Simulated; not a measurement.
# Ge6Os2, PBE: a self-consistent calculation at fixed positions

Program: an electronic-structure code (development build), plane waves with its own PAW datasets. The cell is a known structure type with other elements put in, then strained and with its atoms displaced. It was generated, and needn't be a real material.

## Input

Lengths are in Å, energies in eV and positions fractional. Keys for the starting density, mixing and convergence are left out.

```yaml
crystal:
  lattice:
    - [3.030479, 4.762, -0.059568]
    - [3.154212, -4.842226, 0.053607]
    - [0.004093, 0.050389, -4.20797]
  atoms:
    - { symbol: Ge, position: [0.785904, 0.136486, 0.728144] }
    - { symbol: Ge, position: [0.195273, 0.807904, 0.284707] }
    - { symbol: Os, position: [0.391332, 0.640457, 0.728754] }
    - { symbol: Os, position: [0.686377, 0.36888, 0.294492] }
    - { symbol: Ge, position: [0.321884, 0.128489, 0.721719] }
    - { symbol: Ge, position: [0.658753, 0.903045, 0.252583] }
    - { symbol: Ge, position: [0.101842, 0.320624, 0.233573] }
    - { symbol: Ge, position: [0.946282, 0.711161, 0.700487] }
kpoints:
  mp_grid: { grid: [4, 4, 4], shift: [0.5, 0.0, 0.0] }
magnetization:
  spin_polarized: false
scf:
  occupations: { method: fermi_dirac, width: 0.0306 }
  lower_state_search: "off"
hamiltonian:
  pseudopotentials: { kind: paw }
  xc: pbe
basis:
  ecutwfc: 420
```

## Result

- Free energy: -48531.3715 eV per cell, -6066.4214 eV per atom (its zero depends on the PAW datasets)
- Energy extrapolated to zero smearing: -48531.3635 eV per cell
- Valence electrons: 116
- k-points at the start of the run: 32
- Spin: not polarised

Electrons near each atom are the smooth valence density's integral over a sphere (radii in Å: Ge 1.40, Os 1.40). The spheres may overlap, only waves up to 11 Å⁻¹ are summed, and the values aren't ionic charges.

| Atom | Electrons |
|---|---|
| Ge 1 | 13.36 |
| Ge 2 | 13.47 |
| Os 3 | 14.82 |
| Os 4 | 14.97 |
| Ge 5 | 13.11 |
| Ge 6 | 13.35 |
| Ge 7 | 13.15 |
| Ge 8 | 13.35 |

Long-wave Fourier components of the smooth valence density, as its integral over the cell times exp(-iG·r), in electrons:

| h k l | d, Å | Re | Im |
|---|---|---|---|
| 0 1 0 | 5.261 | 5.14 | 1.66 |
| 1 0 0 | 5.138 | 0.83 | 0.27 |
| 1 -1 0 | 4.800 | -13.2 | 3.55 |
| 0 0 1 | 4.207 | -13.4 | -0.15 |
| 0 1 -1 | 3.303 | 3.30 | -6.62 |
| 1 0 1 | 3.279 | 4.01 | -4.02 |
| 0 1 1 | 3.268 | -3.26 | 1.06 |
| 1 0 -1 | 3.232 | -4.24 | 1.66 |
| 1 -1 1 | 3.202 | 8.91 | 14.5 |
| 1 -1 -1 | 3.127 | -3.24 | -0.42 |
| 1 1 0 | 3.092 | 4.08 | 3.65 |
| 1 -2 0 | 2.872 | -6.74 | 5.32 |
| 2 -1 0 | 2.812 | -9.21 | -12.0 |
| 0 2 0 | 2.630 | -20.9 | -0.52 |

This state isn't known to be the ground state.
